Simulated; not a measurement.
# EuGe2O6, PBE: a self-consistent calculation at fixed positions

Program: an electronic-structure code (development build), plane waves with its own PAW datasets. The cell is a known structure type with other elements put in, then strained and with its atoms displaced. It was generated, and needn't be a real material.

## Input

Lengths are in Å, energies in eV and positions fractional. Keys for the starting density, mixing and convergence are left out.

```yaml
crystal:
  lattice:
    - [4.959036, -0.000366, 0.04486]
    - [-2.479835, 4.395924, 0.00393]
    - [0.04299, 0.029169, 4.765312]
  atoms:
    - { symbol: Eu, position: [0.950097, 0.946397, 0.975786] }
    - { symbol: Ge, position: [0.356986, 0.685884, 0.594573] }
    - { symbol: Ge, position: [0.639798, 0.321747, 0.48497] }
    - { symbol: O, position: [0.350626, 0.976562, 0.299032] }
    - { symbol: O, position: [0.973717, 0.331486, 0.294739] }
    - { symbol: O, position: [0.642515, 0.663031, 0.290621] }
    - { symbol: O, position: [0.973269, 0.595673, 0.697651] }
    - { symbol: O, position: [0.569495, 0.985364, 0.734591] }
    - { symbol: O, position: [0.355641, 0.38585, 0.762114] }
kpoints:
  mp_grid: { grid: [4, 4, 4], shift: [0.5, 0.5, 0.0] }
magnetization:
  spin_polarized: false
scf:
  occupations: { method: fermi_dirac }
  lower_state_search: "off"
hamiltonian:
  pseudopotentials: { kind: paw }
  xc: pbe
basis:
  ecutwfc: 420
```

## Result

- Free energy: -20754.2056 eV per cell, -2306.0228 eV per atom (its zero depends on the PAW datasets)
- Energy extrapolated to zero smearing: -20753.8507 eV per cell
- Valence electrons: 81
- k-points at the start of the run: 32
- Spin: not polarised

Electrons near each atom are the smooth valence density's integral over a sphere (radii in Å: Eu 1.40, Ge 1.40, O 0.95). The spheres may overlap, only waves up to 11 Å⁻¹ are summed, and the values aren't ionic charges.

| Atom | Electrons |
|---|---|
| Eu 1 | 14.81 |
| Ge 2 | 15.82 |
| Ge 3 | 14.29 |
| O 4 | 5.67 |
| O 5 | 5.60 |
| O 6 | 5.72 |
| O 7 | 5.83 |
| O 8 | 6.07 |
| O 9 | 5.81 |

Long-wave Fourier components of the smooth valence density, as its integral over the cell times exp(-iG·r), in electrons:

| h k l | d, Å | Re | Im |
|---|---|---|---|
| 0 0 1 | 4.764 | -14.6 | 7.52 |
| 0 1 0 | 4.396 | -0.74 | 4.98 |
| 1 -1 0 | 4.319 | -2.61 | 0.42 |
| 1 0 0 | 4.318 | -6.39 | 3.33 |
| 0 1 1 | 3.250 | 11.6 | 0.69 |
| 1 0 1 | 3.235 | 26.0 | -1.86 |
| 1 -1 1 | 3.216 | 15.4 | 0.37 |
| 0 1 -1 | 3.211 | 22.8 | 6.09 |
| 1 -1 -1 | 3.185 | 25.1 | 4.13 |
| 1 0 -1 | 3.166 | 13.4 | 4.29 |
| 1 -2 0 | 2.523 | 12.5 | -3.24 |
| 1 1 0 | 2.522 | 10.9 | 0.73 |
| 2 -1 0 | 2.479 | 16.0 | 2.16 |
| 0 0 2 | 2.382 | -1.38 | -0.43 |

This state isn't known to be the ground state.
